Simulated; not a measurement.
# ScF6K2Na, PBE: a self-consistent calculation at fixed positions

Program: an electronic-structure code (development build), plane waves with its own PAW datasets. The cell is a known structure type with other elements put in, then strained and with its atoms displaced. It was generated, and needn't be a real material.

## Input

Lengths are in Å, energies in eV and positions fractional. Keys for the starting density, mixing and convergence are left out.

```yaml
crystal:
  lattice:
    - [-0.064608, 4.225066, 4.153186]
    - [4.176027, -0.067577, 4.156155]
    - [4.089898, 4.141907, 0.018551]
  atoms:
    - { symbol: Sc, position: [0.987585, 0.994398, 0.002451] }
    - { symbol: F, position: [0.743769, 0.239718, 0.240837] }
    - { symbol: F, position: [0.222429, 0.75963, 0.246556] }
    - { symbol: F, position: [0.243006, 0.78705, 0.747432] }
    - { symbol: F, position: [0.770402, 0.223947, 0.787168] }
    - { symbol: F, position: [0.216211, 0.235749, 0.768625] }
    - { symbol: F, position: [0.775639, 0.766973, 0.235659] }
    - { symbol: K, position: [0.253332, 0.265944, 0.249972] }
    - { symbol: K, position: [0.751347, 0.744695, 0.748306] }
    - { symbol: Na, position: [0.500606, 0.499511, 0.487478] }
kpoints:
  mp_grid: { grid: [4, 4, 4], shift: [0.0, 0.0, 0.5] }
magnetization:
  spin_polarized: false
scf:
  occupations: { method: fermi_dirac, width: 0.0158 }
  lower_state_search: "off"
hamiltonian:
  pseudopotentials: { kind: paw }
  xc: pbe
basis:
  ecutwfc: 420
```

## Result

- Free energy: -11563.5004 eV per cell, -1156.3500 eV per atom (its zero depends on the PAW datasets)
- Energy extrapolated to zero smearing: -11563.5004 eV per cell
- Valence electrons: 80
- k-points at the start of the run: 32
- Spin: not polarised

Electrons near each atom are the smooth valence density's integral over a sphere (radii in Å: Sc 1.40, F 0.96, K 1.40, Na 1.40). The spheres may overlap, only waves up to 11 Å⁻¹ are summed, and the values aren't ionic charges.

| Atom | Electrons |
|---|---|
| Sc 1 | 11.13 |
| F 2 | 6.75 |
| F 3 | 6.74 |
| F 4 | 6.75 |
| F 5 | 6.78 |
| F 6 | 6.75 |
| F 7 | 6.79 |
| K 8 | 7.82 |
| K 9 | 7.81 |
| Na 10 | 8.55 |

Long-wave Fourier components of the smooth valence density, as its integral over the cell times exp(-iG·r), in electrons:

| h k l | d, Å | Re | Im |
|---|---|---|---|
| 0 1 0 | 4.881 | 4.39 | 0.18 |
| 1 0 0 | 4.876 | 4.95 | 0.72 |
| 1 1 1 | 4.778 | 8.33 | 0.00 |
| 0 0 1 | 4.750 | 3.79 | -0.93 |
| 1 0 1 | 4.215 | 15.6 | 3.34 |
| 0 1 1 | 4.163 | 15.3 | 0.74 |
| 1 1 0 | 4.145 | 15.4 | 1.68 |
| 1 -1 0 | 3.017 | 12.6 | -0.27 |
| 2 1 1 | 2.961 | 12.9 | 1.21 |
| 0 1 -1 | 2.950 | 12.3 | -3.63 |
| 1 2 1 | 2.945 | 12.6 | 1.83 |
| 1 0 -1 | 2.930 | 12.1 | 0.77 |
| 1 1 2 | 2.910 | 12.3 | 2.17 |
| 2 0 1 | 2.562 | -2.28 | 0.68 |

This state isn't known to be the ground state.
